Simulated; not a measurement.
# Sb2Ag6S6, r2SCAN: a self-consistent calculation at fixed positions

Program: an electronic-structure code (development build), plane waves with its own PAW datasets. The cell matches entry 9015009 of the Crystallography Open Database, at 1.033 times its volume per atom.

## Input

Lengths are in Å, energies in eV and positions fractional. Keys for the starting density, mixing and convergence are left out.

```yaml
crystal:
  lattice:
    - [5.583045, 3.223372, 2.938528]
    - [-5.583045, 3.223372, 2.938528]
    - [0.0, -6.446743, 2.938528]
  atoms:
    - { symbol: Sb, position: [0.0, 0.0, 0.0] }
    - { symbol: Sb, position: [0.5, 0.5, 0.5] }
    - { symbol: Ag, position: [0.4653, 0.2746, 0.9153] }
    - { symbol: Ag, position: [0.9153, 0.4653, 0.2746] }
    - { symbol: Ag, position: [0.2746, 0.9153, 0.4653] }
    - { symbol: Ag, position: [0.4153, 0.7746, 0.9653] }
    - { symbol: Ag, position: [0.7746, 0.9653, 0.4153] }
    - { symbol: Ag, position: [0.9653, 0.4153, 0.7746] }
    - { symbol: S, position: [0.5824, 0.2401, 0.2602] }
    - { symbol: S, position: [0.2602, 0.5824, 0.2401] }
    - { symbol: S, position: [0.2401, 0.2602, 0.5824] }
    - { symbol: S, position: [0.7602, 0.7401, 0.0824] }
    - { symbol: S, position: [0.7401, 0.0824, 0.7602] }
    - { symbol: S, position: [0.0824, 0.7602, 0.7401] }
kpoints:
  mp_grid: { grid: [3, 3, 3], shift: [0.0, 0.0, 0.0] }
magnetization:
  spin_polarized: false
scf:
  occupations: { method: fermi_dirac }
  lower_state_search: "off"
hamiltonian:
  pseudopotentials: { kind: paw }
  xc: r2scan
basis:
  ecutwfc: 500
```

## Result

- Free energy: -64059.6370 eV per cell, -4575.6884 eV per atom (its zero depends on the PAW datasets)
- Energy extrapolated to zero smearing: -64059.6369 eV per cell
- Valence electrons: 180
- k-points at the start of the run: 6
- Spin: not polarised

Electrons near each atom are the smooth valence density's integral over a sphere (radii in Å: Sb 1.40, Ag 1.40, S 1.32). The spheres may overlap, only waves up to 11 Å⁻¹ are summed, and the values aren't ionic charges.

| Atom | Electrons |
|---|---|
| Sb 1 | 13.03 |
| Sb 2 | 13.03 |
| Ag 3 | 18.00 |
| Ag 4 | 18.00 |
| Ag 5 | 18.00 |
| Ag 6 | 18.00 |
| Ag 7 | 18.00 |
| Ag 8 | 18.00 |
| S 9 | 5.37 |
| S 10 | 5.37 |
| S 11 | 5.37 |
| S 12 | 5.37 |
| S 13 | 5.37 |
| S 14 | 5.37 |

Long-wave Fourier components of the smooth valence density, as its integral over the cell times exp(-iG·r), in electrons:

| h k l | d, Å | Re | Im |
|---|---|---|---|
| 1 -1 0 | 5.583 | -15.8 | 0.00 |
| 0 1 -1 | 5.583 | -15.8 | 0.00 |
| 1 0 -1 | 5.583 | -15.8 | 0.00 |
| 1 0 1 | 4.011 | 8.46 | -5.21 |
| 1 1 0 | 4.011 | 8.46 | -5.21 |
| 0 1 1 | 4.011 | 8.46 | -5.21 |
| 1 -2 0 | 3.376 | 36.6 | 13.7 |
| 2 0 -1 | 3.376 | 36.6 | -13.7 |
| 2 -1 0 | 3.376 | -36.6 | 13.7 |
| 0 1 -2 | 3.376 | 36.6 | 13.7 |
| 0 2 -1 | 3.376 | -36.6 | 13.7 |
| 1 0 -2 | 3.376 | -36.6 | -13.7 |
| 2 0 0 | 3.257 | 21.6 | 37.8 |
| 0 2 0 | 3.257 | 21.6 | 37.8 |

This state isn't known to be the ground state.
